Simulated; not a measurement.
# YPt2Sn, a composed functional: a self-consistent calculation at fixed positions

Program: an electronic-structure code (development build), plane waves with its own PAW datasets. The cell is a known structure type with other elements put in, then strained and with its atoms displaced. It was generated, and needn't be a real material.

## Input

Lengths are in Å, energies in eV and positions fractional. Keys for the starting density, mixing and convergence are left out.

```yaml
crystal:
  lattice:
    - [0.022073, 3.425905, 3.415769]
    - [3.446747, 0.007752, 3.430091]
    - [3.465143, 3.458623, -0.010644]
  atoms:
    - { symbol: "Y", position: [0.482717, 0.504516, 0.49665] }
    - { symbol: Pt, position: [0.253239, 0.242697, 0.242652] }
    - { symbol: Pt, position: [0.758127, 0.729795, 0.741496] }
    - { symbol: Sn, position: [0.998949, 0.004215, 0.993576] }
kpoints:
  mp_grid: { grid: [3, 3, 3], shift: [0, 0, 0] }
magnetization:
  spin_polarized: false
scf:
  occupations: { method: fermi_dirac }
hamiltonian:
  pseudopotentials: { kind: paw }
  xc: { preset: r2scan0, exx: 0.094 }
basis:
  ecutwfc: 500
```

## Result

The hybrid ran on the mesh above. Its free energy and density were then corrected to a 5×5×5 mesh, by adding the change that an r2SCAN run showed between the two meshes.

- Free energy: -34972.7887 eV per cell, -8743.1972 eV per atom (its zero depends on the PAW datasets)
- Valence electrons: 61
- k-points at the start of the run: 14
- Spin: not polarised

Electrons near each atom are the smooth valence density's integral over a sphere (radii in Å: Y 1.40, Pt 1.40, Sn 1.40). The spheres may overlap, only waves up to 11 Å⁻¹ are summed, and the values aren't ionic charges.

| Atom | Electrons |
|---|---|
| Y 1 | 8.89 |
| Pt 2 | 17.01 |
| Pt 3 | 17.01 |
| Sn 4 | 12.19 |

Long-wave Fourier components of the smooth valence density, as its integral over the cell times exp(-iG·r), in electrons:

| h k l | d, Å | Re | Im |
|---|---|---|---|
| 0 0 1 | 3.993 | 2.99 | 0.25 |
| 1 1 1 | 3.976 | 3.90 | -0.41 |
| 0 1 0 | 3.964 | 2.00 | -0.15 |
| 1 0 0 | 3.942 | 3.55 | -0.70 |
| 0 1 1 | 3.445 | -9.19 | -3.28 |
| 1 0 1 | 3.438 | -9.50 | 0.88 |
| 1 1 0 | 3.428 | -9.41 | -0.94 |
| 1 1 2 | 2.448 | 27.8 | 3.50 |
| 0 1 -1 | 2.437 | 27.8 | 0.01 |
| 1 2 1 | 2.431 | 27.4 | 3.46 |
| 1 0 -1 | 2.429 | 27.6 | -1.36 |
| 1 -1 0 | 2.419 | 27.4 | -1.35 |
| 2 1 1 | 2.419 | 27.5 | 2.09 |
| 1 0 2 | 2.084 | 2.35 | 0.00 |

This state isn't known to be the ground state.
